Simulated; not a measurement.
# Cs3AlF6, r2SCAN: a self-consistent calculation at fixed positions

Program: an electronic-structure code (development build), plane waves with its own PAW datasets. The cell matches entry 7713192 of the Crystallography Open Database, at 0.987 times its volume per atom.

## Input

Lengths are in Å, energies in eV and positions fractional. Keys for the starting density, mixing and convergence are left out.

```yaml
crystal:
  lattice:
    - [0.0, 4.651988, 4.651988]
    - [4.651988, 0.0, 4.651988]
    - [4.651988, 4.651988, 0.0]
  atoms:
    - { symbol: Cs, position: [0.25, 0.25, 0.25] }
    - { symbol: Cs, position: [0.75, 0.75, 0.75] }
    - { symbol: Cs, position: [0.0, 0.0, 0.0] }
    - { symbol: Al, position: [0.5, 0.5, 0.5] }
    - { symbol: F, position: [0.3076, 0.6924, 0.3076] }
    - { symbol: F, position: [0.3076, 0.6924, 0.6924] }
    - { symbol: F, position: [0.6924, 0.3076, 0.6924] }
    - { symbol: F, position: [0.6924, 0.3076, 0.3076] }
    - { symbol: F, position: [0.3076, 0.3076, 0.6924] }
    - { symbol: F, position: [0.6924, 0.6924, 0.3076] }
kpoints:
  mp_grid: { grid: [4, 4, 4], shift: [0.0, 0.0, 0.0] }
magnetization:
  spin_polarized: false
scf:
  occupations: { method: fermi_dirac }
  lower_state_search: "off"
hamiltonian:
  pseudopotentials: { kind: paw }
  xc: r2scan
basis:
  ecutwfc: 500
```

## Result

- Free energy: -22473.3431 eV per cell, -2247.3343 eV per atom (its zero depends on the PAW datasets)
- Energy extrapolated to zero smearing: -22473.3431 eV per cell
- Valence electrons: 72
- k-points at the start of the run: 8
- Spin: not polarised

Electrons near each atom are the smooth valence density's integral over a sphere (radii in Å: Cs 1.40, Al 1.40, F 0.96). The spheres may overlap, only waves up to 11 Å⁻¹ are summed, and the values aren't ionic charges.

| Atom | Electrons |
|---|---|
| Cs 1 | 6.67 |
| Cs 2 | 6.67 |
| Cs 3 | 6.72 |
| Al 4 | 5.03 |
| F 5 | 6.79 |
| F 6 | 6.79 |
| F 7 | 6.79 |
| F 8 | 6.79 |
| F 9 | 6.79 |
| F 10 | 6.79 |

Long-wave Fourier components of the smooth valence density, as its integral over the cell times exp(-iG·r), in electrons:

| h k l | d, Å | Re | Im |
|---|---|---|---|
| 0 0 1 | 5.372 | -9.57 | 0.00 |
| 0 1 0 | 5.372 | -9.57 | 0.00 |
| 1 0 0 | 5.372 | -9.57 | 0.00 |
| 1 1 1 | 5.372 | -9.57 | 0.00 |
| 0 1 1 | 4.652 | 12.1 | 0.00 |
| 1 0 1 | 4.652 | 12.1 | 0.00 |
| 1 1 0 | 4.652 | 12.1 | 0.00 |
| 0 1 -1 | 3.289 | 5.36 | 0.00 |
| 1 0 -1 | 3.289 | 5.36 | 0.00 |
| 1 1 2 | 3.289 | 5.36 | 0.00 |
| 1 2 1 | 3.289 | 5.36 | 0.00 |
| 1 -1 0 | 3.289 | 5.36 | 0.00 |
| 2 1 1 | 3.289 | 5.36 | 0.00 |
| 1 1 -1 | 2.805 | 4.24 | 0.00 |

This state isn't known to be the ground state.
